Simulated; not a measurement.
# PdO6Er3, r2SCAN: a self-consistent calculation at fixed positions

Program: an electronic-structure code (development build), plane waves with its own PAW datasets. The cell is a known structure type with other elements put in, then strained and with its atoms displaced. It was generated, and needn't be a real material.

## Input

Lengths are in Å, energies in eV and positions fractional. Keys for the starting density, mixing and convergence are left out.

```yaml
crystal:
  lattice:
    - [3.603228, -0.005645, 0.052055]
    - [-0.08662, 5.456388, 0.021891]
    - [-1.439811, -0.103023, 6.413527]
  atoms:
    - { symbol: Pd, position: [0.98002, 0.997952, 0.994925] }
    - { symbol: O, position: [0.141518, 0.791538, 0.801795] }
    - { symbol: O, position: [0.902038, 0.19928, 0.236819] }
    - { symbol: O, position: [0.111243, 0.29655, 0.86812] }
    - { symbol: O, position: [0.846017, 0.689835, 0.114805] }
    - { symbol: Er, position: [0.002966, 0.004743, 0.504431] }
    - { symbol: Er, position: [0.380293, 0.493548, 0.234461] }
    - { symbol: Er, position: [0.638227, 0.527027, 0.79086] }
    - { symbol: O, position: [0.461362, 0.754645, 0.465191] }
    - { symbol: O, position: [0.520814, 0.283912, 0.506323] }
kpoints:
  mp_grid: { grid: [5, 4, 3], shift: [0.5, 0.0, 0.0] }
magnetization:
  spin_polarized: false
scf:
  occupations: { method: fermi_dirac, width: 0.0334 }
  lower_state_search: standard
hamiltonian:
  pseudopotentials: { kind: paw }
  xc: r2scan
basis:
  ecutwfc: 500
```

## Result

- Free energy: -46697.3577 eV per cell, -4669.7358 eV per atom (its zero depends on the PAW datasets)
- Energy extrapolated to zero smearing: -46697.2909 eV per cell
- Valence electrons: 120
- k-points at the start of the run: 31
- Spin: not polarised

Electrons near each atom are the smooth valence density's integral over a sphere (radii in Å: Pd 1.40, O 0.95, Er 1.40). The spheres may overlap, only waves up to 11 Å⁻¹ are summed, and the values aren't ionic charges.

| Atom | Electrons |
|---|---|
| Pd 1 | 17.99 |
| O 2 | 5.78 |
| O 3 | 5.76 |
| O 4 | 5.75 |
| O 5 | 5.78 |
| Er 6 | 20.18 |
| Er 7 | 20.29 |
| Er 8 | 20.17 |
| O 9 | 5.76 |
| O 10 | 5.73 |

Long-wave Fourier components of the smooth valence density, as its integral over the cell times exp(-iG·r), in electrons:

| h k l | d, Å | Re | Im |
|---|---|---|---|
| 0 0 1 | 6.434 | 2.52 | -0.36 |
| 0 1 0 | 5.456 | -4.53 | 2.10 |
| 0 1 -1 | 4.186 | -5.03 | 1.51 |
| 0 1 1 | 4.137 | -15.0 | 4.20 |
| 1 0 0 | 3.526 | 10.6 | 1.94 |
| 1 0 -1 | 3.400 | 19.8 | 1.16 |
| 0 0 2 | 3.217 | 0.04 | 8.15 |
| 1 -1 0 | 2.988 | 47.2 | 2.52 |
| 1 1 0 | 2.936 | 44.7 | -3.73 |
| 1 -1 -1 | 2.902 | -17.6 | -0.21 |
| 1 1 -1 | 2.870 | -25.5 | 1.56 |
| 1 0 1 | 2.856 | -2.56 | 6.64 |
| 0 1 -2 | 2.786 | 45.4 | 2.69 |
| 0 1 2 | 2.757 | 47.9 | -3.56 |

This state isn't known to be the ground state.
